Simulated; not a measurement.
# Lu, a composed functional: a self-consistent calculation at fixed positions

Program: an electronic-structure code (development build), plane waves with its own PAW datasets. The system is an isolated atom, molecule or cluster in a periodic box.

## Input

Lengths are in Å, energies in eV and positions fractional. Keys for the starting density, mixing and convergence are left out.

```yaml
crystal:
  lattice:
    - [11.850832, 0.0, 0.0]
    - [0.0, 8.295789, 0.0]
    - [0.0, 0.0, 11.175178]
  atoms:
    - { symbol: Lu, position: [0.851215, 0.59965, 0.263698] }
kpoints:
  mp_grid: { grid: [1, 1, 1], shift: [0.0, 0.0, 0.0] }
magnetization:
  spin_polarized: false
scf:
  occupations: { method: fermi_dirac, width: 0.049 }
  lower_state_search: "off"
hamiltonian:
  pseudopotentials: { kind: paw }
  xc: { exchange: r2scan, correlation: pbesol }
basis:
  ecutwfc: 500
```

## Result

- Free energy: -14750.3986 eV per cell, -14750.3986 eV per atom (its zero depends on the PAW datasets)
- Energy extrapolated to zero smearing: -14750.3599 eV per cell
- Valence electrons: 25
- k-points at the start of the run: 1
- Spin: not polarised

Electrons near each atom are the smooth valence density's integral over a sphere (radii in Å: Lu 1.40). The spheres may overlap, only waves up to 11 Å⁻¹ are summed, and the values aren't ionic charges.

| Atom | Electrons |
|---|---|
| Lu 1 | 22.67 |

Long-wave Fourier components of the smooth valence density, as its integral over the cell times exp(-iG·r), in electrons:

| h k l | d, Å | Re | Im |
|---|---|---|---|
| 1 0 0 | 11.851 | 14.4 | 19.4 |
| 0 0 1 | 11.175 | -2.07 | -24.0 |
| 0 1 0 | 8.296 | -18.8 | 13.6 |
| 1 0 1 | 8.130 | 17.5 | -15.4 |
| 1 0 -1 | 8.130 | -19.9 | 12.2 |
| 1 1 0 | 6.796 | -21.5 | -6.85 |
| 1 -1 0 | 6.796 | -0.22 | -22.5 |
| 0 1 1 | 6.661 | 14.7 | 17.0 |
| 0 1 -1 | 6.661 | -11.5 | -19.2 |
| 2 0 0 | 5.925 | -6.52 | 21.1 |
| 1 1 1 | 5.807 | -4.82 | 21.3 |
| 1 1 -1 | 5.807 | 8.40 | -20.2 |
| 1 -1 1 | 5.807 | -21.7 | 2.09 |
| 1 -1 -1 | 5.807 | 21.8 | 1.66 |

This state isn't known to be the ground state.
